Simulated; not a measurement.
# TiCl2, a composed functional: a self-consistent calculation at fixed positions

Program: an electronic-structure code (development build), plane waves with its own PAW datasets. The cell matches entry 9009121 of the Crystallography Open Database, at 0.991 times its volume per atom.

## Input

Lengths are in Å, energies in eV and positions fractional. Keys for the starting density, mixing and convergence are left out.

```yaml
crystal:
  lattice:
    - [3.550104, 0.0, 0.0]
    - [-1.775052, 3.074484, 0.0]
    - [0.0, 0.0, 5.857023]
  atoms:
    - { symbol: Ti, position: [0.0, 0.0, 0.0], spin: 1.0 }
    - { symbol: Cl, position: [0.33333, 0.66667, 0.25] }
    - { symbol: Cl, position: [0.66667, 0.33333, 0.75] }
kpoints:
  mp_grid: { grid: [6, 6, 3], shift: [0, 0, 0] }
magnetization:
  spin_polarized: true
scf:
  occupations: { method: gaussian, width: 0.1016 }
hamiltonian:
  pseudopotentials: { kind: paw }
  xc: { preset: r2scan0, exx: 0.257 }
basis:
  ecutwfc: 500
```

## Result

- Free energy: -4675.7428 eV per cell, -1558.5809 eV per atom (its zero depends on the PAW datasets)
- Energy extrapolated to zero smearing: -4675.7428 eV per cell
- Valence electrons: 26
- k-points at the start of the run: 17
- Spin: collinear
- Total spin moment of the cell: about 2.0 μB

Electrons near each atom are the smooth valence density's integral over a sphere (radii in Å: Ti 1.40, Cl 1.28). The spheres may overlap, only waves up to 11 Å⁻¹ are summed, and the values aren't ionic charges. The spin moments are the program's own, from other spheres that don't overlap.

| Atom | Electrons | Spin moment, μB |
|---|---|---|
| Ti 1 | 10.83 | 1.56 |
| Cl 2 | 6.33 | 0.02 |
| Cl 3 | 6.33 | 0.02 |

Long-wave Fourier components of the smooth valence density, as its integral over the cell times exp(-iG·r), in electrons:

| h k l | d, Å | Re | Im |
|---|---|---|---|
| 0 0 1 | 5.857 | 10.2 | 0.00 |
| 0 1 0 | 3.075 | 3.78 | 0.00 |
| 1 0 0 | 3.075 | 3.78 | 0.00 |
| 1 -1 0 | 3.075 | 3.78 | 0.00 |
| 0 0 2 | 2.929 | 0.49 | 0.00 |
| 0 1 1 | 2.722 | 12.0 | 0.00 |
| 0 1 -1 | 2.722 | 1.53 | 0.00 |
| 1 0 1 | 2.722 | 1.53 | 0.00 |
| 1 0 -1 | 2.722 | 12.0 | 0.00 |
| 1 -1 1 | 2.722 | 12.0 | 0.00 |
| 1 -1 -1 | 2.722 | 1.53 | 0.00 |
| 0 1 2 | 2.120 | 7.14 | 0.00 |
| 0 1 -2 | 2.120 | 6.98 | 0.00 |
| 1 0 2 | 2.120 | 6.98 | 0.00 |

This state isn't known to be the ground state.
